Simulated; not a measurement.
# H7Pt2Na4, PBE: a self-consistent calculation at fixed positions

Program: an electronic-structure code (development build), plane waves with its own PAW datasets. The cell is a crystal's, with a point defect. It was generated, and needn't be a real material.

## Input

Lengths are in Å, energies in eV and positions fractional. Keys for the starting density, mixing and convergence are left out.

```yaml
crystal:
  lattice:
    - [-5.403094, 0.063946, 7.080954]
    - [2.754272, -2.693136, 3.55656]
    - [2.656774, 2.562086, 3.530557]
  atoms:
    - { symbol: H, position: [0.383411, 0.386327, 0.831664] }
    - { symbol: H, position: [0.897822, 0.878199, 0.317162] }
    - { symbol: H, position: [0.10239, 0.692354, 0.10529] }
    - { symbol: H, position: [0.611185, 0.164307, 0.603258] }
    - { symbol: H, position: [0.112706, 0.080341, 0.688581] }
    - { symbol: H, position: [0.594188, 0.605366, 0.17267] }
    - { symbol: H, position: [0.896806, 0.287098, 0.899098] }
    - { symbol: Pt, position: [0.0031, 0.008591, 0.001269] }
    - { symbol: Pt, position: [0.492575, 0.530159, 0.51067] }
    - { symbol: Na, position: [0.141949, 0.596308, 0.675171] }
    - { symbol: Na, position: [0.632419, 0.158419, 0.094939] }
    - { symbol: Na, position: [0.376523, 0.885211, 0.862752] }
    - { symbol: Na, position: [0.897765, 0.370187, 0.396808] }
kpoints:
  mp_grid: { grid: [2, 4, 4], shift: [0.0, 0.5, 0.0] }
magnetization:
  spin_polarized: false
scf:
  occupations: { method: fermi_dirac }
  lower_state_search: "off"
hamiltonian:
  pseudopotentials: { kind: paw }
  xc: pbe
basis:
  ecutwfc: 420
```

## Result

- Free energy: -31105.3474 eV per cell, -2392.7190 eV per atom (its zero depends on the PAW datasets)
- Energy extrapolated to zero smearing: -31105.3066 eV per cell
- Valence electrons: 79
- k-points at the start of the run: 16
- Spin: not polarised

Electrons near each atom are the smooth valence density's integral over a sphere (radii in Å: H 0.66, Pt 1.40, Na 1.40). The spheres may overlap, only waves up to 11 Å⁻¹ are summed, and the values aren't ionic charges.

| Atom | Electrons |
|---|---|
| H 1 | 0.74 |
| H 2 | 0.76 |
| H 3 | 0.74 |
| H 4 | 0.58 |
| H 5 | 0.75 |
| H 6 | 0.70 |
| H 7 | 0.83 |
| Pt 8 | 17.66 |
| Pt 9 | 17.13 |
| Na 10 | 8.24 |
| Na 11 | 8.21 |
| Na 12 | 8.23 |
| Na 13 | 8.22 |

Long-wave Fourier components of the smooth valence density, as its integral over the cell times exp(-iG·r), in electrons:

| h k l | d, Å | Re | Im |
|---|---|---|---|
| 1 0 0 | 8.590 | 1.14 | -1.85 |
| 0 1 0 | 4.553 | -1.43 | -1.24 |
| 0 0 1 | 4.414 | 2.61 | 5.04 |
| 1 1 1 | 4.329 | 1.93 | 3.49 |
| 0 1 1 | 4.298 | 28.4 | -3.47 |
| 2 0 0 | 4.295 | 29.3 | -0.13 |
| 1 1 0 | 4.239 | 29.1 | -2.23 |
| 1 0 1 | 4.200 | 29.4 | -1.91 |
| 1 -1 0 | 3.837 | -1.42 | 4.98 |
| 1 0 -1 | 3.700 | -3.37 | 2.06 |
| 2 1 1 | 3.542 | 2.91 | 3.11 |
| 1 -1 -1 | 3.493 | 0.21 | -2.15 |
| 2 0 1 | 3.349 | -0.56 | -5.86 |
| 2 1 0 | 3.330 | -1.28 | 0.48 |

This state isn't known to be the ground state.
